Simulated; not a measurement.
# GdInPd2, PBE +U with spin-orbit coupling: a self-consistent calculation at fixed positions

Program: an electronic-structure code (development build), plane waves with its own PAW datasets. The cell matches entry 1523492 of the Crystallography Open Database, at 1.043 times its volume per atom.

## Input

Lengths are in Å, energies in eV and positions fractional. Keys for the starting density, mixing and convergence are left out.

```yaml
crystal:
  lattice:
    - [0.0, 3.425472, 3.425472]
    - [3.425472, 0.0, 3.425472]
    - [3.425472, 3.425472, 0.0]
  atoms:
    - { symbol: Gd, position: [0.5, 0.5, 0.5], spin: 7, spin_axis: [0.70711, 0.70711, 0.0] }
    - { symbol: In, position: [0.0, 0.0, 0.0] }
    - { symbol: Pd, position: [0.25, 0.25, 0.25], spin: 1, spin_axis: [0.70711, 0.70711, 0.0] }
    - { symbol: Pd, position: [0.75, 0.75, 0.75], spin: 1, spin_axis: [0.70711, 0.70711, 0.0] }
kpoints:
  mp_grid: { grid: [5, 5, 5], shift: [0.0, 0.0, 0.0] }
magnetization:
  noncollinear: true
  spin_orbit: true
scf:
  occupations: { method: fermi_dirac }
hamiltonian:
  pseudopotentials: { kind: paw_fr }
  xc: pbe
  hubbard:
    sites: [{ species: Gd, l: f, u_eff: 7.03 }]
    projectors: all-electron-ortho-atomic
basis:
  ecutwfc: 420
```

## Result

- Free energy: -28894.8816 eV per cell, -7223.7204 eV per atom (its zero depends on the PAW datasets)
- Energy extrapolated to zero smearing: -28894.8375 eV per cell
- Valence electrons: 67
- k-points at the start of the run: 27
- Spin: spinor wavefunctions
- Total spin moment of the cell: about (5.2, 5.2, 0.0) μB

Electrons near each atom are the smooth valence density's integral over a sphere (radii in Å: Gd 1.40, In 1.40, Pd 1.40). The spheres may overlap, only waves up to 11 Å⁻¹ are summed, and the values aren't ionic charges. The spin moments are the program's own, under a smooth weight round each atom that overlaps its neighbours', so an atom can show some of a neighbour's spin and they needn't add up to the total.

| Atom | Electrons | Spin moment (x, y, z), μB |
|---|---|---|
| Gd 1 | 15.75 | 4.76, 4.76, 0.00 |
| In 2 | 11.51 | 0.01, 0.01, 0.00 |
| Pd 3 | 17.27 | 0.01, 0.01, 0.00 |
| Pd 4 | 17.27 | 0.01, 0.01, 0.00 |

Eigenvalues of the Hubbard occupation matrices (spin and orbital together):

- Gd 1 4f: 0.00 0.00 0.00 0.00 0.00 0.00 0.00 1.00 1.00 1.00 1.00 1.00 1.00 1.00

Long-wave Fourier components of the smooth valence density, as its integral over the cell times exp(-iG·r), in electrons:

| h k l | d, Å | Re | Im |
|---|---|---|---|
| 0 1 0 | 3.955 | -3.41 | 0.00 |
| 1 0 0 | 3.955 | -3.41 | 0.00 |
| 1 1 1 | 3.955 | -3.41 | 0.00 |
| 0 0 1 | 3.955 | -3.41 | 0.00 |
| 1 1 0 | 3.425 | -5.74 | 0.00 |
| 0 1 1 | 3.425 | -5.74 | 0.00 |
| 1 0 1 | 3.425 | -5.74 | 0.00 |
| 0 1 -1 | 2.422 | 33.4 | 0.00 |
| 1 0 -1 | 2.422 | 33.4 | 0.00 |
| 1 2 1 | 2.422 | 33.4 | 0.00 |
| 1 -1 0 | 2.422 | 33.4 | 0.00 |
| 2 1 1 | 2.422 | 33.4 | 0.00 |
| 1 1 2 | 2.422 | 33.4 | 0.00 |
| 0 2 1 | 2.066 | -1.86 | 0.00 |

This state isn't known to be the ground state.
